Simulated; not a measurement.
# SeO, a composed functional: a self-consistent calculation at fixed positions

Program: an electronic-structure code (development build), plane waves with its own PAW datasets. The system is an isolated atom, molecule or cluster in a periodic box.

## Input

Lengths are in Å, energies in eV and positions fractional. Keys for the starting density, mixing and convergence are left out.

```yaml
crystal:
  lattice:
    - [9.306741, 0.0, 0.0]
    - [0.0, 9.306741, 0.0]
    - [0.0, 0.0, 9.306741]
  atoms:
    - { symbol: Se, position: [0.5, 0.5, 0.415266865], spin: 1.0 }
    - { symbol: O, position: [0.5, 0.5, 0.584733135], spin: 0.0 }
kpoints:
  mp_grid: { grid: [1, 1, 1], shift: [0.0, 0.0, 0.0] }
magnetization:
  spin_polarized: true
scf:
  occupations: { method: fermi_dirac, width: 0.0145 }
hamiltonian:
  pseudopotentials: { kind: paw }
  xc: { exchange: r2scan, correlation: pbesol }
basis:
  ecutwfc: 500
total_charge: 1
```

## Result

- Free energy: -6042.8934 eV per cell, -3021.4467 eV per atom (its zero depends on the PAW datasets)
- Energy extrapolated to zero smearing: -6042.8934 eV per cell
- Valence electrons: 21
- k-points at the start of the run: 1 (the crystal's symmetry wasn't imposed)
- Spin: collinear
- Total spin moment of the cell: about 1.0 μB

Electrons near each atom are the smooth valence density's integral over a sphere (radii in Å: Se 1.40, O 0.95). The spheres may overlap, only waves up to 11 Å⁻¹ are summed, and the values aren't ionic charges. The spin moments are the program's own, from other spheres that don't overlap.

| Atom | Electrons | Spin moment, μB |
|---|---|---|
| Se 1 | 15.41 | 0.10 |
| O 2 | 5.61 | 0.27 |

Long-wave Fourier components of the smooth valence density, as its integral over the cell times exp(-iG·r), in electrons:

| h k l | d, Å | Re | Im |
|---|---|---|---|
| 0 0 1 | 9.307 | -17.4 | -4.32 |
| 0 1 0 | 9.307 | -20.2 | 0.00 |
| 1 0 0 | 9.307 | -20.2 | 0.00 |
| 0 1 1 | 6.581 | 16.8 | 4.15 |
| 0 1 -1 | 6.581 | 16.8 | -4.15 |
| 1 0 1 | 6.581 | 16.8 | 4.15 |
| 1 0 -1 | 6.581 | 16.8 | -4.15 |
| 1 1 0 | 6.581 | 19.5 | 0.00 |
| 1 -1 0 | 6.581 | 19.4 | 0.00 |
| 1 1 1 | 5.373 | -16.2 | -4.04 |
| 1 1 -1 | 5.373 | -16.2 | 4.04 |
| 1 -1 1 | 5.373 | -16.1 | -3.96 |
| 1 -1 -1 | 5.373 | -16.1 | 3.96 |
| 0 0 2 | 4.653 | 8.80 | 6.63 |

This state isn't known to be the ground state.
